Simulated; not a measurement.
# LaCuFe3, r2SCAN: a self-consistent calculation at fixed positions

Program: an electronic-structure code (development build), plane waves with its own PAW datasets. The cell is a known structure type with other elements put in, then strained and with its atoms displaced. It was generated, and needn't be a real material.

## Input

Lengths are in Å, energies in eV and positions fractional. Keys for the starting density, mixing and convergence are left out.

```yaml
crystal:
  lattice:
    - [-0.06657, 4.020757, 0.050402]
    - [3.996227, -0.06657, 0.051696]
    - [1.900417, 1.914295, -4.806026]
  atoms:
    - { symbol: La, position: [0.107661, 0.234991, 0.669575] }
    - { symbol: Cu, position: [0.540879, 0.490101, 0.989671] }
    - { symbol: Fe, position: [0.946256, 0.393949, 0.220338] }
    - { symbol: Fe, position: [0.338848, 0.931193, 0.19172] }
    - { symbol: Fe, position: [0.754259, 0.775151, 0.463402] }
kpoints:
  mp_grid: { grid: [5, 5, 4], shift: [0.0, 0.0, 0.0] }
magnetization:
  spin_polarized: false
scf:
  occupations: { method: fermi_dirac }
  lower_state_search: "off"
hamiltonian:
  pseudopotentials: { kind: paw }
  xc: r2scan
basis:
  ecutwfc: 500
```

## Result

- Free energy: -26348.8838 eV per cell, -5269.7768 eV per atom (its zero depends on the PAW datasets)
- Energy extrapolated to zero smearing: -26348.7216 eV per cell
- Valence electrons: 78
- k-points at the start of the run: 51
- Spin: not polarised

Electrons near each atom are the smooth valence density's integral over a sphere (radii in Å: La 1.40, Cu 1.40, Fe 1.40). The spheres may overlap, only waves up to 11 Å⁻¹ are summed, and the values aren't ionic charges.

| Atom | Electrons |
|---|---|
| La 1 | 8.40 |
| Cu 2 | 19.13 |
| Fe 3 | 16.06 |
| Fe 4 | 16.07 |
| Fe 5 | 15.99 |

Long-wave Fourier components of the smooth valence density, as its integral over the cell times exp(-iG·r), in electrons:

| h k l | d, Å | Re | Im |
|---|---|---|---|
| 0 0 1 | 4.855 | 7.44 | -22.5 |
| 1 0 0 | 3.747 | -5.33 | 6.73 |
| 0 1 0 | 3.729 | -11.8 | 3.55 |
| 1 0 1 | 3.679 | -18.2 | -12.7 |
| 0 1 1 | 3.659 | -10.7 | -12.1 |
| 1 -1 0 | 2.881 | 7.32 | -2.92 |
| 1 1 1 | 2.786 | 7.56 | -0.14 |
| 1 0 -1 | 2.553 | -13.4 | -4.87 |
| 0 1 -1 | 2.548 | -15.8 | -7.17 |
| 1 0 2 | 2.489 | -29.3 | 13.3 |
| 0 1 2 | 2.482 | -17.3 | 7.74 |
| 1 -1 1 | 2.478 | -5.99 | 9.74 |
| 1 -1 -1 | 2.477 | 0.16 | -25.1 |
| 1 1 0 | 2.456 | -5.06 | -21.3 |

This state isn't known to be the ground state.
